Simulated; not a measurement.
# Ti2O4, a composed functional: a self-consistent calculation at fixed positions

Program: an electronic-structure code (development build), plane waves with its own PAW datasets. The cell matches entry 1530151 of the Crystallography Open Database, at 1.000 times its volume per atom.

## Input

Lengths are in Å, energies in eV and positions fractional. Keys for the starting density, mixing and convergence are left out.

```yaml
crystal:
  lattice:
    - [-1.89, 1.89, 4.755]
    - [1.89, -1.89, 4.755]
    - [1.89, 1.89, -4.755]
  atoms:
    - { symbol: Ti, position: [0.0, 0.0, 0.0] }
    - { symbol: Ti, position: [0.75, 0.25, 0.5] }
    - { symbol: O, position: [0.1775, 0.1775, 0.0] }
    - { symbol: O, position: [0.9275, 0.4275, 0.5] }
    - { symbol: O, position: [0.5725, 0.0725, 0.5] }
    - { symbol: O, position: [0.8225, 0.8225, 0.0] }
kpoints:
  mp_grid: { grid: [3, 3, 4], shift: [0, 0, 0] }
magnetization:
  spin_polarized: false
scf:
  occupations: { method: methfessel_paxton, width: 0.0367 }
hamiltonian:
  pseudopotentials: { kind: paw }
  xc:
    exchange: pbe
    correlation: pbe
    exx: { coeff: 0.147, omega: 0.274 }
basis:
  ecutwfc: 420
```

## Result

The hybrid ran on the mesh above. Its free energy and density were then corrected to a 5×5×7 mesh, by adding the change that a PBE run showed between the two meshes.

- Free energy: -7272.0015 eV per cell, -1212.0002 eV per atom (its zero depends on the PAW datasets)
- Valence electrons: 48
- k-points at the start of the run: 14
- Spin: not polarised

Electrons near each atom are the smooth valence density's integral over a sphere (radii in Å: Ti 1.40, O 0.95). The spheres may overlap, only waves up to 11 Å⁻¹ are summed, and the values aren't ionic charges.

| Atom | Electrons |
|---|---|
| Ti 1 | 13.01 |
| Ti 2 | 13.01 |
| O 3 | 5.94 |
| O 4 | 5.94 |
| O 5 | 5.94 |
| O 6 | 5.94 |

Long-wave Fourier components of the smooth valence density, as its integral over the cell times exp(-iG·r), in electrons:

| h k l | d, Å | Re | Im |
|---|---|---|---|
| 1 0 -1 | 3.513 | 12.3 | -12.3 |
| 0 1 0 | 3.513 | 12.3 | -12.3 |
| 0 1 -1 | 3.513 | 12.3 | 12.3 |
| 1 0 0 | 3.513 | 12.3 | 12.3 |
| 2 1 -2 | 2.429 | -1.66 | -1.66 |
| 1 2 -2 | 2.429 | -1.66 | 1.66 |
| 1 2 -1 | 2.429 | -1.66 | -1.66 |
| 2 1 -1 | 2.429 | -1.66 | 1.66 |
| 2 2 -2 | 2.377 | 7.72 | 0.00 |
| 2 0 -1 | 2.330 | 2.40 | 0.00 |
| 0 2 -1 | 2.330 | 2.40 | 0.00 |
| 1 1 0 | 2.330 | 2.40 | 0.00 |
| 1 1 -2 | 2.330 | 2.40 | 0.00 |
| 1 -1 1 | 1.890 | 20.5 | 0.00 |

This state isn't known to be the ground state.
